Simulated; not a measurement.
# SnLi8O6, PBE: a self-consistent calculation at fixed positions

Program: an electronic-structure code (development build), plane waves with its own PAW datasets. The cell is strained, with displaced atoms. It was generated, and needn't be a real material.

## Input

Lengths are in Å, energies in eV and positions fractional. Keys for the starting density, mixing and convergence are left out.

```yaml
crystal:
  lattice:
    - [2.767086, 4.791933, -0.000418]
    - [-2.766963, 4.791861, 0.000586]
    - [-0.000977, -3.194508, 5.153963]
  atoms:
    - { symbol: Sn, position: [0.969929, 0.993133, 0.978492] }
    - { symbol: Li, position: [0.432418, 0.104865, 0.328818] }
    - { symbol: Li, position: [0.785421, 0.429332, 0.333392] }
    - { symbol: Li, position: [0.110057, 0.786619, 0.333573] }
    - { symbol: Li, position: [0.565205, 0.868181, 0.670251] }
    - { symbol: Li, position: [0.233264, 0.538781, 0.678284] }
    - { symbol: Li, position: [0.901561, 0.206787, 0.670792] }
    - { symbol: Li, position: [0.309378, 0.331589, 0.969831] }
    - { symbol: Li, position: [0.650155, 0.687825, 0.022039] }
    - { symbol: O, position: [0.376262, 0.780031, 0.243933] }
    - { symbol: O, position: [0.100142, 0.364099, 0.252218] }
    - { symbol: O, position: [0.778093, 0.077778, 0.240631] }
    - { symbol: O, position: [0.627581, 0.209024, 0.755448] }
    - { symbol: O, position: [0.933993, 0.585592, 0.755793] }
    - { symbol: O, position: [0.226008, 0.918829, 0.759099] }
kpoints:
  mp_grid: { grid: [4, 4, 4], shift: [0.0, 0.0, 0.0] }
magnetization:
  spin_polarized: false
scf:
  occupations: { method: fermi_dirac }
  lower_state_search: "off"
hamiltonian:
  pseudopotentials: { kind: paw }
  xc: pbe
basis:
  ecutwfc: 420
```

## Result

- Free energy: -11077.4453 eV per cell, -738.4964 eV per atom (its zero depends on the PAW datasets)
- Energy extrapolated to zero smearing: -11077.4453 eV per cell
- Valence electrons: 74
- k-points at the start of the run: 36
- Spin: not polarised

Electrons near each atom are the smooth valence density's integral over a sphere (radii in Å: Sn 1.40, Li 1.40, O 0.95). The spheres may overlap, only waves up to 11 Å⁻¹ are summed, and the values aren't ionic charges.

| Atom | Electrons |
|---|---|
| Sn 1 | 12.89 |
| Li 2 | 4.58 |
| Li 3 | 4.13 |
| Li 4 | 4.26 |
| Li 5 | 3.97 |
| Li 6 | 4.02 |
| Li 7 | 4.42 |
| Li 8 | 3.00 |
| Li 9 | 2.87 |
| O 10 | 5.71 |
| O 11 | 5.71 |
| O 12 | 5.74 |
| O 13 | 5.78 |
| O 14 | 5.74 |
| O 15 | 5.72 |

Long-wave Fourier components of the smooth valence density, as the integral over the cell of the density times exp(-iG·r), in electrons:

| h k l | d, Å | Re | Im |
|---|---|---|---|
| 0 0 1 | 5.154 | 9.99 | 1.60 |
| 0 1 0 | 4.578 | 12.5 | -0.69 |
| 1 0 0 | 4.577 | 11.9 | 0.45 |
| 1 1 -1 | 4.577 | 11.6 | 1.63 |
| 1 0 -1 | 4.074 | 9.48 | -0.07 |
| 1 1 0 | 4.073 | 8.99 | 1.25 |
| 0 1 -1 | 4.073 | 9.39 | 0.61 |
| 0 1 1 | 3.009 | 5.72 | 0.71 |
| 1 1 -2 | 3.009 | 5.11 | 0.42 |
| 1 0 1 | 3.008 | 4.11 | 2.86 |
| 1 -1 0 | 2.767 | -6.75 | 3.43 |
| 2 1 -1 | 2.767 | -6.71 | 2.77 |
| 1 2 -1 | 2.767 | -6.95 | -1.44 |
| 1 0 -2 | 2.599 | 1.23 | -0.41 |

This state isn't known to be the ground state.
